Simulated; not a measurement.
# LiHF6, a composed functional: a self-consistent calculation at fixed positions

Program: an electronic-structure code (development build), plane waves with its own PAW datasets. The cell is a known structure type with other elements put in, then strained and with its atoms displaced. It was generated, and needn't be a real material.

## Input

Lengths are in Å, energies in eV and positions fractional. Keys for the starting density, mixing and convergence are left out.

```yaml
crystal:
  lattice:
    - [2.379709, 4.154994, -0.027456]
    - [-2.410408, 4.172718, -0.025405]
    - [-2.402015, 1.369424, 4.316547]
  atoms:
    - { symbol: Li, position: [0.542575, 0.997813, 0.496516] }
    - { symbol: H, position: [0.99332, 0.952602, 0.048121] }
    - { symbol: F, position: [0.292212, 0.112772, 0.777732] }
    - { symbol: F, position: [0.597249, 0.501257, 0.678964] }
    - { symbol: F, position: [0.922705, 0.804264, 0.795328] }
    - { symbol: F, position: [0.778338, 0.85031, 0.273843] }
    - { symbol: F, position: [0.381478, 0.469368, 0.224259] }
    - { symbol: F, position: [0.112175, 0.135988, 0.236493] }
kpoints:
  mp_grid: { grid: [5, 5, 4], shift: [0.0, 0.0, 0.5] }
magnetization:
  spin_polarized: false
scf:
  occupations: { method: cold, width: 0.1466 }
  lower_state_search: "off"
hamiltonian:
  pseudopotentials: { kind: paw }
  xc:
    exchange: { pbe: { weight: 1.0, kappa: 1.059, mu: 0.1269 } }
    correlation: pbe
basis:
  ecutwfc: 420
```

## Result

- Free energy: -5001.7300 eV per cell, -625.2162 eV per atom (its zero depends on the PAW datasets)
- Energy extrapolated to zero smearing: -5001.7237 eV per cell
- Valence electrons: 46
- k-points at the start of the run: 50
- Spin: not polarised

Electrons near each atom are the smooth valence density's integral over a sphere (radii in Å: Li 1.40, H 0.66, F 0.96). The spheres may overlap, only waves up to 11 Å⁻¹ are summed, and the values aren't ionic charges.

| Atom | Electrons |
|---|---|
| Li 1 | 4.86 |
| H 2 | 0.28 |
| F 3 | 6.36 |
| F 4 | 6.36 |
| F 5 | 6.40 |
| F 6 | 6.45 |
| F 7 | 6.42 |
| F 8 | 6.37 |

Long-wave Fourier components of the smooth valence density, as its integral over the cell times exp(-iG·r), in electrons:

| h k l | d, Å | Re | Im |
|---|---|---|---|
| 0 0 1 | 4.324 | -0.94 | -1.02 |
| 1 1 0 | 3.979 | -3.06 | 3.00 |
| 0 1 1 | 3.960 | -1.27 | -1.08 |
| 1 0 0 | 3.935 | -1.50 | -0.98 |
| 0 1 0 | 3.514 | 4.48 | 1.12 |
| 1 0 -1 | 3.500 | 7.03 | -1.79 |
| 1 1 1 | 3.484 | 4.15 | 0.91 |
| 1 1 -1 | 2.574 | -2.84 | 2.10 |
| 0 1 2 | 2.552 | -4.52 | 7.49 |
| 1 0 1 | 2.544 | 2.50 | -5.03 |
| 1 2 1 | 2.409 | -10.1 | -4.20 |
| 1 -1 -1 | 2.395 | -12.5 | 3.04 |
| 2 1 0 | 2.394 | -10.3 | 0.97 |
| 0 1 -1 | 2.208 | 2.36 | 0.34 |

This state isn't known to be the ground state.
